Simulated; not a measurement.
# Li3SmTl2, PBE: a self-consistent calculation at fixed positions

Program: an electronic-structure code (development build), plane waves with its own PAW datasets. The cell is a known structure type with other elements put in, then strained and with its atoms displaced. It was generated, and needn't be a real material.

## Input

Lengths are in Å, energies in eV and positions fractional. Keys for the starting density, mixing and convergence are left out.

```yaml
crystal:
  lattice:
    - [2.258677, 3.921901, -0.019164]
    - [-2.290707, 3.940393, -0.012049]
    - [-0.01129, -0.028595, 7.215393]
  atoms:
    - { symbol: Li, position: [0.299549, 0.360651, 0.687943] }
    - { symbol: Li, position: [0.781698, 0.583878, 0.309629] }
    - { symbol: Li, position: [0.975515, 0.956818, 0.504773] }
    - { symbol: Sm, position: [0.969598, 0.032092, 0.971146] }
    - { symbol: Tl, position: [0.347102, 0.30463, 0.245741] }
    - { symbol: Tl, position: [0.651547, 0.675629, 0.773103] }
kpoints:
  mp_grid: { grid: [5, 5, 3], shift: [0.0, 0.0, 0.5] }
magnetization:
  spin_polarized: false
scf:
  occupations: { method: methfessel_paxton, width: 0.0412 }
  lower_state_search: "off"
hamiltonian:
  pseudopotentials: { kind: paw }
  xc: pbe
basis:
  ecutwfc: 420
```

## Result

- Free energy: -31742.2514 eV per cell, -5290.3752 eV per atom (its zero depends on the PAW datasets)
- Energy extrapolated to zero smearing: -31742.2519 eV per cell
- Valence electrons: 51
- k-points at the start of the run: 38
- Spin: not polarised

Electrons near each atom are the smooth valence density's integral over a sphere (radii in Å: Li 1.40, Sm 1.40, Tl 1.40). The spheres may overlap, only waves up to 11 Å⁻¹ are summed, and the values aren't ionic charges.

| Atom | Electrons |
|---|---|
| Li 1 | 2.84 |
| Li 2 | 2.96 |
| Li 3 | 2.58 |
| Sm 4 | 13.74 |
| Tl 5 | 11.41 |
| Tl 6 | 11.50 |

Long-wave Fourier components of the smooth valence density, as its integral over the cell times exp(-iG·r), in electrons:

| h k l | d, Å | Re | Im |
|---|---|---|---|
| 0 0 1 | 7.215 | 11.1 | 2.51 |
| 0 1 0 | 3.952 | 2.44 | -2.62 |
| 1 1 0 | 3.931 | 0.93 | 0.36 |
| 1 0 0 | 3.924 | 2.34 | 2.41 |
| 0 0 2 | 3.608 | -7.67 | 5.37 |
| 0 1 -1 | 3.468 | 19.8 | -2.75 |
| 0 1 1 | 3.464 | -3.77 | -0.08 |
| 1 1 -1 | 3.463 | -2.42 | -4.88 |
| 1 0 -1 | 3.457 | 16.4 | 1.49 |
| 1 1 1 | 3.440 | 18.3 | 1.13 |
| 1 0 1 | 3.437 | -2.85 | 3.10 |
| 1 1 -2 | 2.668 | 12.6 | -1.21 |
| 0 1 -2 | 2.666 | 17.9 | -1.80 |
| 1 0 -2 | 2.665 | 19.9 | -0.58 |

This state isn't known to be the ground state.
